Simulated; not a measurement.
# F6Sn, a composed functional: a self-consistent calculation at fixed positions

Program: an electronic-structure code (development build), plane waves with its own PAW datasets. The cell is a crystal's, with a point defect. It was generated, and needn't be a real material.

## Input

Lengths are in Å, energies in eV and positions fractional. Keys for the starting density, mixing and convergence are left out.

```yaml
crystal:
  lattice:
    - [5.221684, 0.013459, 0.004176]
    - [-2.599186, 4.484582, -0.00684]
    - [-0.004049, -2.999095, 4.665808]
  atoms:
    - { symbol: F, position: [0.443041, 0.261124, 0.277252] }
    - { symbol: F, position: [0.00252, 0.385669, 0.230213] }
    - { symbol: F, position: [0.81424, 0.805507, 0.247974] }
    - { symbol: F, position: [0.577682, 0.754154, 0.745686] }
    - { symbol: F, position: [0.982227, 0.607344, 0.777055] }
    - { symbol: F, position: [0.204631, 0.195402, 0.718706] }
    - { symbol: Sn, position: [0.047826, 0.028449, 0.995934] }
kpoints:
  mp_grid: { grid: [4, 5, 4], shift: [0.0, 0.0, 0.5] }
magnetization:
  spin_polarized: false
scf:
  occupations: { method: fermi_dirac }
  lower_state_search: "off"
hamiltonian:
  pseudopotentials: { kind: paw }
  xc: { exchange: pbe, correlation: lyp }
total_charge: -1
basis:
  ecutwfc: 420
```

## Result

- Free energy: -10869.8095 eV per cell, -1552.8299 eV per atom (its zero depends on the PAW datasets)
- Energy extrapolated to zero smearing: -10869.6821 eV per cell
- Valence electrons: 57
- k-points at the start of the run: 40
- Spin: not polarised

Electrons near each atom are the smooth valence density's integral over a sphere (radii in Å: F 0.96, Sn 1.40). The spheres may overlap, only waves up to 11 Å⁻¹ are summed, and the values aren't ionic charges.

| Atom | Electrons |
|---|---|
| F 1 | 6.66 |
| F 2 | 6.76 |
| F 3 | 6.56 |
| F 4 | 6.58 |
| F 5 | 6.81 |
| F 6 | 6.61 |
| Sn 7 | 13.25 |

Long-wave Fourier components of the smooth valence density, as its integral over the cell times exp(-iG·r), in electrons:

| h k l | d, Å | Re | Im |
|---|---|---|---|
| 0 0 1 | 4.663 | 9.84 | 0.17 |
| 1 0 0 | 4.305 | 14.9 | -1.87 |
| 1 -1 0 | 4.284 | 18.7 | -2.25 |
| 0 1 -1 | 4.279 | 16.8 | -0.12 |
| 1 0 -1 | 3.798 | 5.93 | -0.88 |
| 1 -1 1 | 3.791 | 3.91 | 0.08 |
| 0 1 0 | 3.776 | 3.75 | -1.88 |
| 1 0 1 | 2.767 | 14.3 | -1.08 |
| 0 1 -2 | 2.762 | 13.5 | -0.82 |
| 1 -1 -1 | 2.759 | 7.11 | -0.88 |
| 2 -1 0 | 2.611 | -4.58 | -3.19 |
| 1 1 -1 | 2.603 | -3.38 | -1.73 |
| 1 -2 1 | 2.592 | -8.67 | 0.15 |
| 1 0 -2 | 2.379 | 3.49 | -2.04 |

This state isn't known to be the ground state.
